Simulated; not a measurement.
# Na4In4Sb4, r2SCAN: a self-consistent calculation at fixed positions

Program: an electronic-structure code (development build), plane waves with its own PAW datasets. The cell is a known structure type with other elements put in, at an estimated volume. It was generated, and needn't be a real material.

## Input

Lengths are in Å, energies in eV and positions fractional. Keys for the starting density, mixing and convergence are left out.

```yaml
crystal:
  lattice:
    - [7.495374, 0.0, 0.0]
    - [0.0, 4.667552, 0.0]
    - [0.0, 0.0, 7.942015]
  atoms:
    - { symbol: Na, position: [0.01156, 0.25, 0.69966] }
    - { symbol: Na, position: [0.48844, 0.75, 0.19966] }
    - { symbol: Na, position: [0.51156, 0.25, 0.80034] }
    - { symbol: Na, position: [0.98844, 0.75, 0.30034] }
    - { symbol: In, position: [0.30272, 0.25, 0.41656] }
    - { symbol: In, position: [0.19728, 0.75, 0.91656] }
    - { symbol: In, position: [0.80272, 0.25, 0.08344] }
    - { symbol: In, position: [0.69728, 0.75, 0.58344] }
    - { symbol: Sb, position: [0.18919, 0.25, 0.08955] }
    - { symbol: Sb, position: [0.31081, 0.75, 0.58955] }
    - { symbol: Sb, position: [0.68919, 0.25, 0.41045] }
    - { symbol: Sb, position: [0.81081, 0.75, 0.91045] }
kpoints:
  mp_grid: { grid: [3, 4, 3], shift: [0.5, 0.5, 0.5] }
magnetization:
  spin_polarized: false
scf:
  occupations: { method: fermi_dirac, width: 0.0119 }
  lower_state_search: "off"
hamiltonian:
  pseudopotentials: { kind: paw }
  xc: r2scan
basis:
  ecutwfc: 500
```

## Result

- Free energy: -54398.2915 eV per cell, -4533.1910 eV per atom (its zero depends on the PAW datasets)
- Energy extrapolated to zero smearing: -54398.2896 eV per cell
- Valence electrons: 148
- k-points at the start of the run: 8
- Spin: not polarised

Electrons near each atom are the smooth valence density's integral over a sphere (radii in Å: Na 1.40, In 1.40, Sb 1.40). The spheres may overlap, only waves up to 11 Å⁻¹ are summed, and the values aren't ionic charges.

| Atom | Electrons |
|---|---|
| Na 1 | 8.31 |
| Na 2 | 8.31 |
| Na 3 | 8.31 |
| Na 4 | 8.31 |
| In 5 | 11.69 |
| In 6 | 11.69 |
| In 7 | 11.69 |
| In 8 | 11.69 |
| Sb 9 | 13.33 |
| Sb 10 | 13.33 |
| Sb 11 | 13.33 |
| Sb 12 | 13.33 |

Long-wave Fourier components of the smooth valence density, as its integral over the cell times exp(-iG·r), in electrons:

| h k l | d, Å | Re | Im |
|---|---|---|---|
| 1 0 1 | 5.451 | 18.0 | 0.00 |
| 1 0 -1 | 5.451 | 18.0 | 0.00 |
| 0 1 1 | 4.024 | -14.2 | 0.00 |
| 0 1 -1 | 4.024 | 14.2 | 0.00 |
| 0 0 2 | 3.971 | 13.7 | 0.00 |
| 2 0 0 | 3.748 | -29.9 | 0.00 |
| 1 1 1 | 3.545 | -2.87 | 0.00 |
| 1 1 -1 | 3.545 | -2.87 | 0.00 |
| 1 -1 1 | 3.545 | 2.87 | 0.00 |
| 1 -1 -1 | 3.545 | 2.87 | 0.00 |
| 1 0 2 | 3.509 | -6.80 | 0.00 |
| 1 0 -2 | 3.509 | 6.80 | 0.00 |
| 2 0 1 | 3.389 | -0.37 | 0.00 |
| 2 0 -1 | 3.389 | 0.37 | 0.00 |

This state isn't known to be the ground state.
